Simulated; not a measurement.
# Ag3Ge3Er3, RPBE: a self-consistent calculation at fixed positions

Program: an electronic-structure code (development build), plane waves with its own PAW datasets. The cell is disordered. It was generated, and needn't be a real material.

## Input

Lengths are in Å, energies in eV and positions fractional. Keys for the starting density, mixing and convergence are left out.

```yaml
crystal:
  lattice:
    - [6.011567, 0.139773, 0.695142]
    - [-0.571426, 5.779188, 0.316719]
    - [0.180044, -0.825735, 5.470195]
  atoms:
    - { symbol: Ag, position: [0.740282, 0.771529, 0.656819] }
    - { symbol: Ag, position: [0.186712, 0.47484, 0.242158] }
    - { symbol: Ag, position: [0.470485, 0.42221, 0.555004] }
    - { symbol: Ge, position: [0.749311, 0.013099, 0.312342] }
    - { symbol: Ge, position: [0.38066, 0.932471, 0.252318] }
    - { symbol: Ge, position: [0.415774, 0.007557, 0.669326] }
    - { symbol: Er, position: [0.063649, 0.807214, 0.965641] }
    - { symbol: Er, position: [0.023312, 0.20775, 0.63709] }
    - { symbol: Er, position: [0.605265, 0.307131, 0.017153] }
kpoints:
  mp_grid: { grid: [3, 3, 4], shift: [0.5, 0.5, 0.0] }
magnetization:
  spin_polarized: false
scf:
  occupations: { method: fermi_dirac }
  lower_state_search: "off"
hamiltonian:
  pseudopotentials: { kind: paw }
  xc: rpbe
basis:
  ecutwfc: 420
```

## Result

- Free energy: -71989.0581 eV per cell, -7998.7842 eV per atom (its zero depends on the PAW datasets)
- Energy extrapolated to zero smearing: -71988.2623 eV per cell
- Valence electrons: 165
- k-points at the start of the run: 19
- Spin: not polarised

Electrons near each atom are the smooth valence density's integral over a sphere (radii in Å: Ag 1.40, Ge 1.40, Er 1.40). The spheres may overlap, only waves up to 11 Å⁻¹ are summed, and the values aren't ionic charges.

| Atom | Electrons |
|---|---|
| Ag 1 | 18.31 |
| Ag 2 | 18.13 |
| Ag 3 | 18.27 |
| Ge 4 | 13.32 |
| Ge 5 | 13.22 |
| Ge 6 | 13.39 |
| Er 7 | 20.20 |
| Er 8 | 20.18 |
| Er 9 | 20.14 |

Long-wave Fourier components of the smooth valence density, as its integral over the cell times exp(-iG·r), in electrons:

| h k l | d, Å | Re | Im |
|---|---|---|---|
| 1 0 0 | 5.982 | -9.46 | -2.69 |
| 0 1 0 | 5.779 | 12.1 | -8.92 |
| 0 0 1 | 5.457 | -9.84 | 6.33 |
| 1 0 1 | 4.338 | -3.01 | 3.61 |
| 1 -1 0 | 4.276 | 5.80 | -3.34 |
| 0 1 -1 | 4.157 | -1.34 | 2.73 |
| 1 1 0 | 4.046 | 3.83 | 23.3 |
| 0 1 1 | 3.802 | -2.86 | 15.4 |
| 1 0 -1 | 3.783 | 22.8 | -7.79 |
| 1 -1 1 | 3.670 | -10.5 | -10.8 |
| 1 1 1 | 3.298 | 45.5 | 16.5 |
| 1 1 -1 | 3.204 | 1.46 | 22.3 |
| 1 -1 -1 | 3.127 | -37.2 | -61.6 |
| 2 0 0 | 2.991 | 13.6 | -16.6 |

This state isn't known to be the ground state.
